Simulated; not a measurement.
# CuO2CaBr2, PBE +U: a self-consistent calculation at fixed positions

Program: an electronic-structure code (development build), plane waves with its own PAW datasets. The cell is a crystal's, with a point defect. It was generated, and needn't be a real material.

## Input

Lengths are in Å, energies in eV and positions fractional. Keys for the starting density, mixing and convergence are left out.

```yaml
crystal:
  lattice:
    - [-0.001647, 3.895258, 0.001515]
    - [3.89232, -0.001647, 0.00203]
    - [1.940815, 1.943431, -8.669976]
  atoms:
    - { symbol: Cu, position: [0.97879, 0.006837, 0.016232] }
    - { symbol: O, position: [0.441439, 0.007742, 0.997998] }
    - { symbol: O, position: [0.968619, 0.505238, 0.014605] }
    - { symbol: Ca, position: [0.386435, 0.414603, 0.203568] }
    - { symbol: Br, position: [0.213999, 0.145549, 0.670235] }
    - { symbol: Br, position: [0.78777, 0.790076, 0.355326] }
kpoints:
  mp_grid: { grid: [5, 5, 2], shift: [0.0, 0.5, 0.5] }
magnetization:
  spin_polarized: true
scf:
  occupations: { method: gaussian, width: 0.1036 }
hamiltonian:
  pseudopotentials: { kind: paw }
  xc: pbe
  hubbard: { projectors: atomic, sites: [{ species: Cu, l: d, u_eff: 6.11 }] }
total_charge: 1
basis:
  ecutwfc: 420
```

## Result

- Free energy: -15145.0421 eV per cell, -2524.1737 eV per atom (its zero depends on the PAW datasets)
- Energy extrapolated to zero smearing: -15145.0197 eV per cell
- Valence electrons: 54
- k-points at the start of the run: 25
- Spin: collinear
- Total spin moment of the cell: about 2.7 μB

Electrons near each atom are the smooth valence density's integral over a sphere (radii in Å: Cu 1.40, O 0.95, Ca 1.40, Br 1.40). The spheres may overlap, only waves up to 11 Å⁻¹ are summed, and the values aren't ionic charges. The spin moments are the program's own, from other spheres that don't overlap.

| Atom | Electrons | Spin moment, μB |
|---|---|---|
| Cu 1 | 19.09 | 0.16 |
| O 2 | 5.43 | 0.53 |
| O 3 | 5.44 | 0.47 |
| Ca 4 | 8.37 | 0.00 |
| Br 5 | 5.52 | 1.03 |
| Br 6 | 5.97 | 0.15 |

Eigenvalues of the Hubbard occupation matrices (spin up; spin down):

- Cu 1 3d: 0.84 0.99 1.00 1.00 1.00; 0.82 0.97 0.98 0.98 0.98

Long-wave Fourier components of the smooth valence density, as its integral over the cell times exp(-iG·r), in electrons:

| h k l | d, Å | Re | Im |
|---|---|---|---|
| 0 0 1 | 8.672 | 25.4 | -10.4 |
| 0 0 2 | 4.336 | 16.8 | -7.36 |
| 1 0 0 | 3.801 | 12.6 | -2.81 |
| 1 0 1 | 3.800 | 15.8 | 2.07 |
| 0 1 0 | 3.799 | 13.3 | -3.21 |
| 0 1 1 | 3.797 | 14.7 | 2.94 |
| 1 0 -1 | 3.232 | 11.0 | -2.66 |
| 0 1 -1 | 3.230 | 10.2 | -7.13 |
| 1 0 2 | 3.229 | 10.6 | 3.82 |
| 0 1 2 | 3.227 | 10.8 | 2.22 |
| 0 0 3 | 2.891 | 22.5 | -2.99 |
| 1 -1 0 | 2.755 | 15.4 | -0.20 |
| 1 1 1 | 2.752 | 15.4 | -1.45 |
| 1 -1 1 | 2.625 | 6.86 | -5.28 |

This state isn't known to be the ground state.
